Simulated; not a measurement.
# SmO6Ba2Re, PBE: a self-consistent calculation at fixed positions

Program: an electronic-structure code (development build), plane waves with its own PAW datasets. The cell matches entry 1534221 of the Crystallography Open Database, at 0.988 times its volume per atom.

## Input

Lengths are in Å, energies in eV and positions fractional. Keys for the starting density, mixing and convergence are left out.

```yaml
crystal:
  lattice:
    - [0.0, 4.212563, 4.212563]
    - [4.212563, 0.0, 4.212563]
    - [4.212563, 4.212563, 0.0]
  atoms:
    - { symbol: Sm, position: [0.5, 0.5, 0.5] }
    - { symbol: O, position: [0.75, 0.25, 0.25] }
    - { symbol: O, position: [0.25, 0.75, 0.25] }
    - { symbol: O, position: [0.25, 0.75, 0.75] }
    - { symbol: O, position: [0.75, 0.25, 0.75] }
    - { symbol: O, position: [0.25, 0.25, 0.75] }
    - { symbol: O, position: [0.75, 0.75, 0.25] }
    - { symbol: Ba, position: [0.25, 0.25, 0.25] }
    - { symbol: Ba, position: [0.75, 0.75, 0.75] }
    - { symbol: Re, position: [0.0, 0.0, 0.0] }
kpoints:
  mp_grid: { grid: [4, 4, 4], shift: [0.0, 0.0, 0.0] }
magnetization:
  spin_polarized: false
scf:
  occupations: { method: fermi_dirac }
  lower_state_search: "off"
hamiltonian:
  pseudopotentials: { kind: paw }
  xc: pbe
basis:
  ecutwfc: 420
```

## Result

- Free energy: -34421.4523 eV per cell, -3442.1452 eV per atom (its zero depends on the PAW datasets)
- Energy extrapolated to zero smearing: -34421.1411 eV per cell
- Valence electrons: 87
- k-points at the start of the run: 8
- Spin: not polarised

Electrons near each atom are the smooth valence density's integral over a sphere (radii in Å: Sm 1.40, O 0.95, Ba 1.40, Re 1.40). The spheres may overlap, only waves up to 11 Å⁻¹ are summed, and the values aren't ionic charges.

| Atom | Electrons |
|---|---|
| Sm 1 | 14.46 |
| O 2 | 5.67 |
| O 3 | 5.67 |
| O 4 | 5.67 |
| O 5 | 5.67 |
| O 6 | 5.67 |
| O 7 | 5.67 |
| Ba 8 | 7.36 |
| Ba 9 | 7.36 |
| Re 10 | 13.61 |

Long-wave Fourier components of the smooth valence density, as its integral over the cell times exp(-iG·r), in electrons:

| h k l | d, Å | Re | Im |
|---|---|---|---|
| 0 0 1 | 4.864 | -0.74 | 0.00 |
| 0 1 0 | 4.864 | -0.74 | 0.00 |
| 1 0 0 | 4.864 | -0.74 | 0.00 |
| 1 1 1 | 4.864 | -0.74 | 0.00 |
| 0 1 1 | 4.213 | 21.4 | 0.00 |
| 1 0 1 | 4.213 | 21.4 | 0.00 |
| 1 1 0 | 4.213 | 21.4 | 0.00 |
| 0 1 -1 | 2.979 | 14.4 | 0.00 |
| 1 0 -1 | 2.979 | 14.4 | 0.00 |
| 1 1 2 | 2.979 | 14.4 | 0.00 |
| 1 -1 0 | 2.979 | 14.4 | 0.00 |
| 1 2 1 | 2.979 | 14.4 | 0.00 |
| 2 1 1 | 2.979 | 14.4 | 0.00 |
| 0 1 2 | 2.540 | -0.54 | 0.00 |

This state isn't known to be the ground state.
